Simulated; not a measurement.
# Al3Ga2Ho2, r2SCAN: a self-consistent calculation at fixed positions

Program: an electronic-structure code (development build), plane waves with its own PAW datasets. The cell is a known structure type with other elements put in, at an estimated volume. It was generated, and needn't be a real material.

## Input

Lengths are in Å, energies in eV and positions fractional. Keys for the starting density, mixing and convergence are left out.

```yaml
crystal:
  lattice:
    - [0.0, 4.09290757, 0.0]
    - [5.14347107, -2.04645379, 0.0]
    - [1.25537189, 0.0, -6.57216383]
  atoms:
    - { symbol: Al, position: [0.3058, 0.6116, 0.8655] }
    - { symbol: Al, position: [0.6942, 0.3884, 0.1345] }
    - { symbol: Ga, position: [0.0933, 0.1866, 0.3609] }
    - { symbol: Ga, position: [0.9067, 0.8134, 0.6391] }
    - { symbol: Al, position: [0.0, 0.0, 0.0] }
    - { symbol: Ho, position: [0.6195, 0.239, 0.6774] }
    - { symbol: Ho, position: [0.3805, 0.761, 0.3226] }
kpoints:
  mp_grid: { grid: [5, 4, 3], shift: [0.0, 0.5, 0.0] }
magnetization:
  spin_polarized: false
scf:
  occupations: { method: fermi_dirac }
  lower_state_search: standard
hamiltonian:
  pseudopotentials: { kind: paw }
  xc: r2scan
basis:
  ecutwfc: 500
```

## Result

- Free energy: -31860.7998 eV per cell, -4551.5428 eV per atom (its zero depends on the PAW datasets)
- Energy extrapolated to zero smearing: -31860.4041 eV per cell
- Valence electrons: 77
- k-points at the start of the run: 30
- Spin: not polarised

Electrons near each atom are the smooth valence density's integral over a sphere (radii in Å: Al 1.40, Ga 1.40, Ho 1.40). The spheres may overlap, only waves up to 11 Å⁻¹ are summed, and the values aren't ionic charges.

| Atom | Electrons |
|---|---|
| Al 1 | 2.05 |
| Al 2 | 2.05 |
| Ga 3 | 12.33 |
| Ga 4 | 12.33 |
| Al 5 | 2.00 |
| Ho 6 | 18.97 |
| Ho 7 | 18.97 |

Long-wave Fourier components of the smooth valence density, as its integral over the cell times exp(-iG·r), in electrons:

| h k l | d, Å | Re | Im |
|---|---|---|---|
| 0 0 1 | 6.572 | -26.8 | 0.00 |
| 0 1 0 | 5.052 | 10.2 | 0.00 |
| 0 1 1 | 4.427 | 6.81 | 0.00 |
| 1 0 0 | 3.793 | -5.36 | 0.00 |
| 1 -1 0 | 3.793 | -5.37 | 0.00 |
| 0 1 -1 | 3.685 | -18.2 | 0.00 |
| 1 0 1 | 3.390 | -25.6 | 0.00 |
| 1 -1 -1 | 3.390 | -25.6 | 0.00 |
| 0 0 2 | 3.286 | -20.5 | 0.00 |
| 1 -1 1 | 3.190 | 23.7 | 0.00 |
| 1 0 -1 | 3.190 | 23.7 | 0.00 |
| 0 1 2 | 3.026 | -7.18 | 0.00 |
| 1 -2 0 | 2.601 | 12.6 | 0.00 |
| 1 1 0 | 2.601 | 12.6 | 0.00 |

This state isn't known to be the ground state.
